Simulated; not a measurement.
# LaSe, r2SCAN: a self-consistent calculation at fixed positions

Program: an electronic-structure code (development build), plane waves with its own PAW datasets. The cell is strained, with displaced atoms. It was generated, and needn't be a real material.

## Input

Lengths are in Å, energies in eV and positions fractional. Keys for the starting density, mixing and convergence are left out.

```yaml
crystal:
  lattice:
    - [-0.011352, 2.951202, 2.956603]
    - [2.976783, -0.034912, 2.980163]
    - [2.96797, 2.965949, -0.0261]
  atoms:
    - { symbol: La, position: [0.98355, 0.097132, 0.990722] }
    - { symbol: Se, position: [0.437088, 0.557439, 0.563889] }
kpoints:
  mp_grid: { grid: [5, 5, 5], shift: [0.0, 0.5, 0.5] }
magnetization:
  spin_polarized: false
scf:
  occupations: { method: fermi_dirac }
  lower_state_search: "off"
hamiltonian:
  pseudopotentials: { kind: paw }
  xc: r2scan
basis:
  ecutwfc: 500
```

## Result

- Free energy: -11746.9162 eV per cell, -5873.4581 eV per atom (its zero depends on the PAW datasets)
- Energy extrapolated to zero smearing: -11746.8927 eV per cell
- Valence electrons: 27
- k-points at the start of the run: 63
- Spin: not polarised

Electrons near each atom are the smooth valence density's integral over a sphere (radii in Å: La 1.40, Se 1.40). The spheres may overlap, only waves up to 11 Å⁻¹ are summed, and the values aren't ionic charges.

| Atom | Electrons |
|---|---|
| La 1 | 8.30 |
| Se 2 | 15.36 |

Long-wave Fourier components of the smooth valence density, as the integral over the cell of the density times exp(-iG·r), in electrons:

| h k l | d, Å | Re | Im |
|---|---|---|---|
| 0 1 0 | 3.465 | -7.09 | 1.35 |
| 0 0 1 | 3.451 | -6.00 | 4.96 |
| 1 0 0 | 3.429 | -6.06 | -4.08 |
| 1 1 1 | 3.411 | -6.65 | 2.13 |
| 1 1 0 | 2.981 | 14.3 | -1.53 |
| 0 1 1 | 2.978 | 11.3 | -9.61 |
| 1 0 1 | 2.976 | 14.8 | 0.57 |
| 0 1 -1 | 2.124 | 9.62 | -0.73 |
| 1 -1 0 | 2.112 | 7.27 | 6.75 |
| 1 0 -1 | 2.108 | 7.41 | 5.94 |
| 1 2 1 | 2.106 | 6.93 | -6.89 |
| 1 1 2 | 2.098 | 7.41 | -6.31 |
| 2 1 1 | 2.089 | 9.66 | -0.32 |
| 1 -1 1 | 1.806 | -5.87 | -1.78 |

This state isn't known to be the ground state.
